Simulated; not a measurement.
# Cr4Al2B4, PBE: a self-consistent calculation at fixed positions

Program: an electronic-structure code (development build), plane waves with its own PAW datasets. The cell is a slab in vacuum. It was generated, and needn't be a real material.

## Input

Lengths are in Å, energies in eV and positions fractional. Keys for the starting density, mixing and convergence are left out.

```yaml
crystal:
  lattice:
    - [5.599314, 0.0, 0.0]
    - [0.726589, -4.030001, 0.0]
    - [0.0, 0.0, 11.211952]
  atoms:
    - { symbol: Cr, position: [0.689541, 0.83436, 0.061968] }
    - { symbol: Cr, position: [0.607335, 0.330945, 0.239815] }
    - { symbol: Cr, position: [0.24629, 0.692551, 0.116015] }
    - { symbol: Cr, position: [0.173997, 0.20569, 0.295005] }
    - { symbol: Al, position: [0.963959, 0.249701, 0.086576] }
    - { symbol: Al, position: [0.871993, 0.777203, 0.264213] }
    - { symbol: B, position: [0.35979, 0.157617, 0.122914] }
    - { symbol: B, position: [0.277546, 0.671616, 0.301309] }
    - { symbol: B, position: [0.57509, 0.35366, 0.053786] }
    - { symbol: B, position: [0.496374, 0.863265, 0.233257] }
kpoints:
  mp_grid: { grid: [3, 5, 1], shift: [0.0, 0.0, 0.0] }
magnetization:
  spin_polarized: false
scf:
  occupations: { method: fermi_dirac }
  lower_state_search: "off"
hamiltonian:
  pseudopotentials: { kind: paw }
  xc: pbe
basis:
  ecutwfc: 420
```

## Result

- Free energy: -15205.7847 eV per cell, -1520.5785 eV per atom (its zero depends on the PAW datasets)
- Energy extrapolated to zero smearing: -15205.5998 eV per cell
- Valence electrons: 74
- k-points at the start of the run: 8
- Spin: not polarised

Electrons near each atom are the smooth valence density's integral over a sphere (radii in Å: Cr 1.40, Al 1.40, B 1.15). The spheres may overlap, only waves up to 11 Å⁻¹ are summed, and the values aren't ionic charges.

| Atom | Electrons |
|---|---|
| Cr 1 | 13.74 |
| Cr 2 | 14.05 |
| Cr 3 | 13.98 |
| Cr 4 | 13.68 |
| Al 5 | 2.56 |
| Al 6 | 2.59 |
| B 7 | 3.43 |
| B 8 | 3.12 |
| B 9 | 3.13 |
| B 10 | 3.47 |

Long-wave Fourier components of the smooth valence density, as its integral over the cell times exp(-iG·r), in electrons:

| h k l | d, Å | Re | Im |
|---|---|---|---|
| 0 0 1 | 11.212 | 25.9 | -53.1 |
| 0 0 2 | 5.606 | -15.9 | -20.3 |
| 1 0 0 | 5.511 | -11.6 | -5.50 |
| 1 0 1 | 4.945 | -15.8 | 13.2 |
| 1 0 -1 | 4.945 | 0.34 | -2.49 |
| 0 1 0 | 4.030 | -0.29 | -0.39 |
| 1 0 2 | 3.930 | 4.51 | 16.9 |
| 1 0 -2 | 3.930 | -0.87 | 0.97 |
| 0 1 1 | 3.792 | -5.98 | 16.2 |
| 0 1 -1 | 3.792 | 8.19 | 12.3 |
| 0 0 3 | 3.737 | 4.52 | -1.07 |
| 1 1 0 | 3.569 | 1.63 | 2.35 |
| 1 1 1 | 3.401 | 0.37 | 2.03 |
| 1 1 -1 | 3.401 | 0.10 | 10.2 |

This state isn't known to be the ground state.
